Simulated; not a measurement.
# Cu3VI4, a composed functional: a self-consistent calculation at fixed positions

Program: an electronic-structure code (development build), plane waves with its own PAW datasets. The cell is a known structure type with other elements put in, at an estimated volume. It was generated, and needn't be a real material.

## Input

Lengths are in Å, energies in eV and positions fractional. Keys for the starting density, mixing and convergence are left out.

```yaml
crystal:
  lattice:
    - [6.308361, 0.0, 0.0]
    - [0.0, 6.308361, 0.0]
    - [0.0, 0.0, 6.308361]
  atoms:
    - { symbol: Cu, position: [0.5, 0.0, 0.0] }
    - { symbol: Cu, position: [0.0, 0.5, 0.0] }
    - { symbol: Cu, position: [0.0, 0.0, 0.5] }
    - { symbol: V, position: [0.0, 0.0, 0.0] }
    - { symbol: I, position: [0.2372, 0.2372, 0.2372] }
    - { symbol: I, position: [0.2372, 0.7628, 0.7628] }
    - { symbol: I, position: [0.7628, 0.7628, 0.2372] }
    - { symbol: I, position: [0.7628, 0.2372, 0.7628] }
kpoints:
  mp_grid: { grid: [2, 2, 2], shift: [0, 0, 0] }
magnetization:
  spin_polarized: false
scf:
  occupations: { method: gaussian, width: 0.0251 }
hamiltonian:
  pseudopotentials: { kind: paw }
  xc:
    exchange: pbe
    correlation: pbe
    exx: { coeff: 0.444, omega: 0.263 }
basis:
  ecutwfc: 420
```

## Result

The hybrid ran on the mesh above. Its free energy and density were then corrected to a 3×3×3 mesh, by adding the change that a PBE run showed between the two meshes.

- Free energy: -52866.6606 eV per cell, -6608.3326 eV per atom (its zero depends on the PAW datasets)
- Valence electrons: 138
- k-points at the start of the run: 4
- Spin: not polarised

Electrons near each atom are the smooth valence density's integral over a sphere (radii in Å: Cu 1.40, V 1.40, I 1.40). The spheres may overlap, only waves up to 11 Å⁻¹ are summed, and the values aren't ionic charges.

| Atom | Electrons |
|---|---|
| Cu 1 | 18.34 |
| Cu 2 | 18.34 |
| Cu 3 | 18.34 |
| V 4 | 12.45 |
| I 5 | 15.23 |
| I 6 | 15.23 |
| I 7 | 15.23 |
| I 8 | 15.23 |

Long-wave Fourier components of the smooth valence density, as its integral over the cell times exp(-iG·r), in electrons:

| h k l | d, Å | Re | Im |
|---|---|---|---|
| 0 0 1 | 6.308 | 34.0 | 0.00 |
| 0 1 0 | 6.308 | 34.0 | 0.00 |
| 1 0 0 | 6.308 | 34.0 | 0.00 |
| 0 1 1 | 4.461 | -5.83 | 0.00 |
| 0 1 -1 | 4.461 | -5.83 | 0.00 |
| 1 0 1 | 4.461 | -5.83 | 0.00 |
| 1 0 -1 | 4.461 | -5.83 | 0.00 |
| 1 1 0 | 4.461 | -5.83 | 0.00 |
| 1 -1 0 | 4.461 | -5.83 | 0.00 |
| 1 1 1 | 3.642 | -37.7 | 46.5 |
| 1 1 -1 | 3.642 | -37.7 | -46.5 |
| 1 -1 1 | 3.642 | -37.7 | -46.5 |
| 1 -1 -1 | 3.642 | -37.7 | 46.5 |
| 0 0 2 | 3.154 | 12.2 | 0.00 |

This state isn't known to be the ground state.
